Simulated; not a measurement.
# Ni5Yb, PBE: a self-consistent calculation at fixed positions

Program: an electronic-structure code (development build), plane waves with its own PAW datasets. The cell matches entry 1537958 of the Crystallography Open Database, at 0.972 times its volume per atom.

## Input

Lengths are in Å, energies in eV and positions fractional. Keys for the starting density, mixing and convergence are left out.

```yaml
crystal:
  lattice:
    - [4.80109315, 0.0, 0.0]
    - [-2.40054658, 4.15787346, 0.0]
    - [0.0, 0.0, 3.92447516]
  atoms:
    - { symbol: Ni, position: [0.5, 0.0, 0.5], spin: 2, spin_axis: [0.0, 0.0, 1.0] }
    - { symbol: Ni, position: [0.5, 0.5, 0.5], spin: -2, spin_axis: [0.0, 0.0, 1.0] }
    - { symbol: Ni, position: [0.0, 0.5, 0.5], spin: 2, spin_axis: [0.0, 0.0, 1.0] }
    - { symbol: Yb, position: [0.0, 0.0, 0.0], spin: -1, spin_axis: [0.0, 0.0, 1.0] }
    - { symbol: Ni, position: [0.3333, 0.6667, 0.0], spin: 2, spin_axis: [0.0, 0.0, 1.0] }
    - { symbol: Ni, position: [0.6666, 0.3333, 0.0], spin: -2, spin_axis: [0.0, 0.0, 1.0] }
kpoints:
  mp_grid: { grid: [4, 4, 5], shift: [0.0, 0.0, 0.0] }
magnetization:
  noncollinear: true
  spin_orbit: false
scf:
  occupations: { method: fermi_dirac }
hamiltonian:
  pseudopotentials: { kind: paw }
  xc: pbe
basis:
  ecutwfc: 420
```

## Result

- Free energy: -42994.9307 eV per cell, -7165.8218 eV per atom (its zero depends on the PAW datasets)
- Energy extrapolated to zero smearing: -42994.7327 eV per cell
- Valence electrons: 114
- k-points at the start of the run: 30
- Spin: spinor wavefunctions
- Total spin moment of the cell: about (0.0, 0.0, 2.2) μB

Electrons near each atom are the smooth valence density's integral over a sphere (radii in Å: Ni 1.38, Yb 1.40). The spheres may overlap, only waves up to 11 Å⁻¹ are summed, and the values aren't ionic charges. The spin moments are the program's own, under a smooth weight round each atom that overlaps its neighbours', so an atom can show some of a neighbour's spin and they needn't add up to the total.

| Atom | Electrons | Spin moment (x, y, z), μB |
|---|---|---|
| Ni 1 | 17.94 | 0.00, 0.00, 0.41 |
| Ni 2 | 17.93 | 0.00, 0.00, 0.41 |
| Ni 3 | 17.93 | 0.00, 0.00, 0.41 |
| Yb 4 | 22.28 | 0.00, 0.00, 0.36 |
| Ni 5 | 17.93 | 0.00, 0.00, 0.37 |
| Ni 6 | 17.93 | 0.00, 0.00, 0.37 |

Long-wave Fourier components of the smooth valence density, as its integral over the cell times exp(-iG·r), in electrons:

| h k l | d, Å | Re | Im |
|---|---|---|---|
| 0 1 0 | 4.158 | -11.6 | 0.00 |
| 1 -1 0 | 4.158 | -11.6 | 0.00 |
| 1 0 0 | 4.158 | -11.6 | 0.00 |
| 0 0 1 | 3.925 | 3.70 | 0.00 |
| 0 1 1 | 2.854 | 15.9 | 0.00 |
| 0 1 -1 | 2.854 | 15.9 | 0.00 |
| 1 -1 1 | 2.854 | 15.9 | 0.00 |
| 1 -1 -1 | 2.854 | 15.9 | 0.00 |
| 1 0 1 | 2.854 | 15.9 | 0.00 |
| 1 0 -1 | 2.854 | 15.9 | 0.00 |
| 1 -2 0 | 2.401 | 25.9 | 0.01 |
| 1 1 0 | 2.401 | 25.9 | 0.01 |
| 2 -1 0 | 2.401 | 25.9 | 0.02 |
| 0 2 0 | 2.079 | 33.8 | 0.00 |

This state isn't known to be the ground state.
